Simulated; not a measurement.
# Lu2Ge2Al, PBE: a self-consistent calculation at fixed positions

Program: an electronic-structure code (development build), plane waves with its own PAW datasets. The cell is a known structure type with other elements put in, then strained and with its atoms displaced. It was generated, and needn't be a real material.

## Input

Lengths are in Å, energies in eV and positions fractional. Keys for the starting density, mixing and convergence are left out.

```yaml
crystal:
  lattice:
    - [0.0053, 0.015459, 3.94423]
    - [4.188415, -2.78958, 1.966751]
    - [4.131126, 2.712302, -1.955603]
  atoms:
    - { symbol: Lu, position: [0.545606, 0.696041, 0.686567] }
    - { symbol: Lu, position: [0.512424, 0.262839, 0.301817] }
    - { symbol: Ge, position: [0.780119, 0.688039, 0.291253] }
    - { symbol: Ge, position: [0.247681, 0.273842, 0.705897] }
    - { symbol: Al, position: [0.021372, 0.002195, 0.980409] }
kpoints:
  mp_grid: { grid: [6, 4, 4], shift: [0.5, 0.5, 0.0] }
magnetization:
  spin_polarized: false
scf:
  occupations: { method: fermi_dirac }
  lower_state_search: "off"
hamiltonian:
  pseudopotentials: { kind: paw }
  xc: pbe
basis:
  ecutwfc: 420
```

## Result

- Free energy: -38594.6228 eV per cell, -7718.9246 eV per atom (its zero depends on the PAW datasets)
- Energy extrapolated to zero smearing: -38594.5930 eV per cell
- Valence electrons: 81
- k-points at the start of the run: 48
- Spin: not polarised

Electrons near each atom are the smooth valence density's integral over a sphere (radii in Å: Lu 1.40, Ge 1.40, Al 1.40). The spheres may overlap, only waves up to 11 Å⁻¹ are summed, and the values aren't ionic charges.

| Atom | Electrons |
|---|---|
| Lu 1 | 23.08 |
| Lu 2 | 23.05 |
| Ge 3 | 13.47 |
| Ge 4 | 13.51 |
| Al 5 | 2.36 |

Long-wave Fourier components of the smooth valence density, as its integral over the cell times exp(-iG·r), in electrons:

| h k l | d, Å | Re | Im |
|---|---|---|---|
| 0 1 0 | 4.638 | -13.3 | -1.89 |
| 0 0 1 | 4.558 | -19.4 | -0.42 |
| 0 1 1 | 4.159 | -9.66 | -2.54 |
| 1 1 0 | 3.568 | -16.1 | -1.05 |
| 1 0 -1 | 3.560 | -3.40 | -1.92 |
| 1 0 0 | 3.220 | -32.3 | 6.19 |
| 1 1 -1 | 3.196 | -25.1 | 3.09 |
| 0 1 -1 | 2.758 | 16.6 | 1.15 |
| 1 -1 -1 | 2.557 | 24.6 | -8.64 |
| 1 2 0 | 2.551 | 36.8 | 3.33 |
| 1 1 1 | 2.536 | 29.3 | -0.39 |
| 1 0 -2 | 2.518 | 27.3 | -6.01 |
| 0 2 1 | 2.496 | 16.1 | 5.08 |
| 0 1 2 | 2.459 | 19.2 | 4.26 |

This state isn't known to be the ground state.
